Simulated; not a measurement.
# NGeCa3, RPBE: a self-consistent calculation at fixed positions

Program: an electronic-structure code (development build), plane waves with its own PAW datasets. The cell is strained, with displaced atoms. It was generated, and needn't be a real material.

## Input

Lengths are in Å, energies in eV and positions fractional. Keys for the starting density, mixing and convergence are left out.

```yaml
crystal:
  lattice:
    - [4.756276, 0.071397, -0.051083]
    - [0.071397, 4.672444, 0.047994]
    - [-0.051083, 0.047994, 4.902231]
  atoms:
    - { symbol: "N", position: [0.464102, 0.475096, 0.503209] }
    - { symbol: Ge, position: [0.034065, 0.995854, 0.982331] }
    - { symbol: Ca, position: [0.986097, 0.498063, 0.520097] }
    - { symbol: Ca, position: [0.447971, 0.022647, 0.527229] }
    - { symbol: Ca, position: [0.510061, 0.436957, 0.063815] }
kpoints:
  mp_grid: { grid: [4, 4, 4], shift: [0.0, 0.0, 0.0] }
magnetization:
  spin_polarized: false
scf:
  occupations: { method: tetrahedron }
  lower_state_search: "off"
hamiltonian:
  pseudopotentials: { kind: paw }
  xc: rpbe
basis:
  ecutwfc: 420
```

## Result

- Free energy: -10152.3957 eV per cell, -2030.4791 eV per atom (its zero depends on the PAW datasets)
- Valence electrons: 49
- k-points at the start of the run: 36
- Spin: not polarised

Electrons near each atom are the smooth valence density's integral over a sphere (radii in Å: N 1.02, Ge 1.40, Ca 1.40). The spheres may overlap, only waves up to 11 Å⁻¹ are summed, and the values aren't ionic charges.

| Atom | Electrons |
|---|---|
| N 1 | 4.86 |
| Ge 2 | 12.79 |
| Ca 3 | 8.58 |
| Ca 4 | 8.73 |
| Ca 5 | 8.65 |

Long-wave Fourier components of the smooth valence density, as its integral over the cell times exp(-iG·r), in electrons:

| h k l | d, Å | Re | Im |
|---|---|---|---|
| 0 0 1 | 4.901 | -0.76 | 0.71 |
| 1 0 0 | 4.754 | 0.00 | -4.90 |
| 0 1 0 | 4.670 | 0.39 | -4.47 |
| 1 0 -1 | 3.450 | 7.30 | -2.78 |
| 0 1 1 | 3.416 | 8.29 | 3.22 |
| 1 1 0 | 3.384 | 7.46 | -0.19 |
| 1 0 1 | 3.376 | 8.57 | 3.71 |
| 0 1 -1 | 3.347 | 9.77 | -3.90 |
| 1 -1 0 | 3.282 | 7.75 | -8.01 |
| 1 1 -1 | 2.785 | 19.7 | 2.55 |
| 1 1 1 | 2.784 | 21.9 | -2.33 |
| 1 -1 -1 | 2.764 | 19.9 | 0.47 |
| 1 -1 1 | 2.691 | 19.1 | -3.96 |
| 0 0 2 | 2.450 | 23.3 | -4.28 |

This state isn't known to be the ground state.
